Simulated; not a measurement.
# BaIr2P2O8, a composed functional: a self-consistent calculation at fixed positions

Program: an electronic-structure code (development build), plane waves with its own PAW datasets. The cell is a known structure type with other elements put in, then strained and with its atoms displaced. It was generated, and needn't be a real material.

## Input

Lengths are in Å, energies in eV and positions fractional. Keys for the starting density, mixing and convergence are left out.

```yaml
crystal:
  lattice:
    - [2.422285, 4.195858, -0.002732]
    - [-2.419107, 4.194022, -0.00356]
    - [-2.41883, 1.391528, 7.821398]
  atoms:
    - { symbol: Ba, position: [0.481733, 0.020515, 0.49134] }
    - { symbol: Ir, position: [0.338727, 0.345629, 0.993865] }
    - { symbol: Ir, position: [0.655635, 0.673764, 0.005873] }
    - { symbol: P, position: [0.078921, 0.839807, 0.226303] }
    - { symbol: P, position: [0.931608, 0.143725, 0.781946] }
    - { symbol: O, position: [0.138145, 0.724404, 0.415236] }
    - { symbol: O, position: [0.842111, 0.30251, 0.583953] }
    - { symbol: O, position: [0.051334, 0.206112, 0.146912] }
    - { symbol: O, position: [0.733218, 0.904361, 0.156575] }
    - { symbol: O, position: [0.337427, 0.581794, 0.165373] }
    - { symbol: O, position: [0.940557, 0.805723, 0.838203] }
    - { symbol: O, position: [0.264897, 0.095458, 0.84423] }
    - { symbol: O, position: [0.642675, 0.41679, 0.844984] }
kpoints:
  mp_grid: { grid: [4, 5, 3], shift: [0.5, 0.5, 0.5] }
magnetization:
  spin_polarized: false
scf:
  occupations: { method: fermi_dirac }
  lower_state_search: "off"
hamiltonian:
  pseudopotentials: { kind: paw }
  xc: { exchange: r2scan, correlation: pbe }
basis:
  ecutwfc: 500
```

## Result

- Free energy: -35924.1312 eV per cell, -2763.3947 eV per atom (its zero depends on the PAW datasets)
- Energy extrapolated to zero smearing: -35924.0549 eV per cell
- Valence electrons: 102
- k-points at the start of the run: 30
- Spin: not polarised

Electrons near each atom are the smooth valence density's integral over a sphere (radii in Å: Ba 1.40, Ir 1.40, P 1.39, O 0.95). The spheres may overlap, only waves up to 11 Å⁻¹ are summed, and the values aren't ionic charges.

| Atom | Electrons |
|---|---|
| Ba 1 | 7.31 |
| Ir 2 | 16.38 |
| Ir 3 | 16.37 |
| P 4 | 9.67 |
| P 5 | 9.27 |
| O 6 | 5.98 |
| O 7 | 5.90 |
| O 8 | 5.92 |
| O 9 | 5.95 |
| O 10 | 6.07 |
| O 11 | 5.98 |
| O 12 | 5.98 |
| O 13 | 5.98 |

Long-wave Fourier components of the smooth valence density, as its integral over the cell times exp(-iG·r), in electrons:

| h k l | d, Å | Re | Im |
|---|---|---|---|
| 0 0 1 | 7.823 | 33.3 | -0.39 |
| 1 1 0 | 4.131 | -2.86 | 1.06 |
| 1 0 0 | 4.129 | -5.35 | -0.74 |
| 0 1 1 | 4.126 | -2.61 | 0.62 |
| 1 0 -1 | 3.950 | -4.13 | 0.09 |
| 0 1 0 | 3.949 | -4.65 | 0.35 |
| 1 1 1 | 3.948 | -2.32 | 0.71 |
| 0 0 2 | 3.911 | 18.0 | 0.76 |
| 1 1 -1 | 3.415 | -15.9 | -0.14 |
| 1 0 1 | 3.412 | -17.2 | -0.09 |
| 0 1 2 | 3.409 | -15.9 | 0.25 |
| 1 0 -2 | 3.128 | -21.6 | 0.62 |
| 0 1 -1 | 3.128 | -19.3 | 0.40 |
| 1 1 2 | 3.126 | -19.5 | -0.52 |

This state isn't known to be the ground state.
